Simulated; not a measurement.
# F, a composed functional: a self-consistent calculation at fixed positions

Program: an electronic-structure code (development build), plane waves with its own PAW datasets. The system is an isolated atom, molecule or cluster in a periodic box.

## Input

Lengths are in Å, energies in eV and positions fractional. Keys for the starting density, mixing and convergence are left out.

```yaml
crystal:
  lattice:
    - [10.824649, 0.0, 0.0]
    - [0.0, 11.014383, 0.0]
    - [0.0, 0.0, 8.591006]
  atoms:
    - { symbol: F, position: [0.677399, 0.424126, 0.610014] }
kpoints:
  mp_grid: { grid: [1, 1, 1], shift: [0.0, 0.0, 0.0] }
magnetization:
  spin_polarized: false
scf:
  occupations: { method: fermi_dirac }
  lower_state_search: "off"
hamiltonian:
  pseudopotentials: { kind: paw }
  xc: { exchange: { b88: 0.88, rpbe: 0.12 }, correlation: lda }
basis:
  ecutwfc: 420
```

## Result

- Free energy: -815.1645 eV per cell, -815.1645 eV per atom (its zero depends on the PAW datasets)
- Energy extrapolated to zero smearing: -815.0293 eV per cell
- Valence electrons: 7
- k-points at the start of the run: 1
- Spin: not polarised

Electrons near each atom are the smooth valence density's integral over a sphere (radii in Å: F 0.96). The spheres may overlap, only waves up to 11 Å⁻¹ are summed, and the values aren't ionic charges.

| Atom | Electrons |
|---|---|
| F 1 | 6.25 |

Long-wave Fourier components of the smooth valence density, as its integral over the cell times exp(-iG·r), in electrons:

| h k l | d, Å | Re | Im |
|---|---|---|---|
| 0 1 0 | 11.014 | -6.08 | -3.14 |
| 1 0 0 | 10.825 | -3.01 | 6.14 |
| 0 0 1 | 8.591 | -5.20 | 4.30 |
| 1 1 0 | 7.720 | 5.37 | -3.98 |
| 1 -1 0 | 7.720 | -0.14 | -6.68 |
| 0 1 1 | 6.774 | 6.44 | -1.40 |
| 0 1 -1 | 6.774 | 2.59 | 6.07 |
| 1 0 1 | 6.729 | -1.53 | -6.41 |
| 1 0 -1 | 6.729 | 6.01 | -2.71 |
| 1 1 1 | 5.742 | -1.54 | 6.26 |
| 1 1 -1 | 5.742 | -6.44 | -0.34 |
| 1 -1 1 | 5.742 | 4.21 | 4.88 |
| 1 -1 -1 | 5.742 | -4.01 | 5.05 |
| 0 2 0 | 5.507 | 3.70 | 5.22 |

This state isn't known to be the ground state.
